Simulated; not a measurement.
# Ba4I4F4Sb, r2SCAN: a self-consistent calculation at fixed positions

Program: an electronic-structure code (development build), plane waves with its own PAW datasets. The cell is a crystal's, with a point defect. It was generated, and needn't be a real material.

## Input

Lengths are in Å, energies in eV and positions fractional. Keys for the starting density, mixing and convergence are left out.

```yaml
crystal:
  lattice:
    - [4.778159, -0.051754, -8.195036]
    - [-0.002377, 4.783228, 0.028862]
    - [4.803852, 0.046999, 8.210054]
  atoms:
    - { symbol: Ba, position: [0.038004, 0.23583, 0.192094] }
    - { symbol: Ba, position: [0.531506, 0.202801, 0.728485] }
    - { symbol: Ba, position: [0.467715, 0.784588, 0.302736] }
    - { symbol: Ba, position: [0.994335, 0.745412, 0.815888] }
    - { symbol: I, position: [0.307425, 0.254416, 0.965437] }
    - { symbol: I, position: [0.802816, 0.268668, 0.465274] }
    - { symbol: I, position: [0.225395, 0.799488, 0.571782] }
    - { symbol: I, position: [0.655386, 0.74966, 0.029839] }
    - { symbol: F, position: [0.354726, 0.274507, 0.368517] }
    - { symbol: F, position: [0.920521, 0.310911, 0.88562] }
    - { symbol: F, position: [0.138478, 0.73804, 0.114518] }
    - { symbol: F, position: [0.646859, 0.689993, 0.644977] }
    - { symbol: Sb, position: [0.872062, 0.777842, 0.375862] }
kpoints:
  mp_grid: { grid: [2, 4, 2], shift: [0.0, 0.5, 0.0] }
magnetization:
  spin_polarized: true
scf:
  occupations: { method: fermi_dirac }
hamiltonian:
  pseudopotentials: { kind: paw }
  xc: r2scan
total_charge: 1
basis:
  ecutwfc: 500
```

## Result

- Free energy: -63736.9485 eV per cell, -4902.8422 eV per atom (its zero depends on the PAW datasets)
- Energy extrapolated to zero smearing: -63736.9070 eV per cell
- Valence electrons: 150
- k-points at the start of the run: 8
- Spin: collinear
- Total spin moment of the cell: about 0.8 μB

Electrons near each atom are the smooth valence density's integral over a sphere (radii in Å: Ba 1.40, I 1.40, F 0.96, Sb 1.40). The spheres may overlap, only waves up to 11 Å⁻¹ are summed, and the values aren't ionic charges. The spin moments are the program's own, from other spheres that don't overlap.

| Atom | Electrons | Spin moment, μB |
|---|---|---|
| Ba 1 | 7.30 | 0.00 |
| Ba 2 | 7.29 | 0.01 |
| Ba 3 | 7.28 | 0.01 |
| Ba 4 | 7.35 | 0.00 |
| I 5 | 15.15 | 0.00 |
| I 6 | 15.18 | 0.06 |
| I 7 | 15.16 | 0.04 |
| I 8 | 15.14 | 0.04 |
| F 9 | 6.70 | 0.00 |
| F 10 | 6.73 | 0.00 |
| F 11 | 6.72 | 0.00 |
| F 12 | 6.68 | 0.00 |
| Sb 13 | 13.21 | 0.20 |

Long-wave Fourier components of the smooth valence density, as its integral over the cell times exp(-iG·r), in electrons:

| h k l | d, Å | Re | Im |
|---|---|---|---|
| 0 0 1 | 8.285 | -4.36 | -5.08 |
| 1 0 0 | 8.263 | 4.86 | 3.71 |
| 1 0 -1 | 8.202 | -8.08 | -4.81 |
| 1 0 1 | 4.791 | -1.96 | -14.0 |
| 0 1 0 | 4.783 | 1.39 | 11.5 |
| 1 0 -2 | 4.756 | 11.2 | -7.14 |
| 2 0 -1 | 4.743 | 2.29 | -18.1 |
| 1 -1 -1 | 4.154 | 13.2 | 19.0 |
| 1 -1 0 | 4.152 | 6.87 | -7.46 |
| 0 1 1 | 4.152 | -0.71 | -8.15 |
| 0 0 2 | 4.143 | 25.4 | 9.58 |
| 0 1 -1 | 4.133 | -7.93 | -4.25 |
| 2 0 0 | 4.131 | -17.8 | 8.64 |
| 1 1 0 | 4.127 | -9.08 | -3.49 |

This state isn't known to be the ground state.
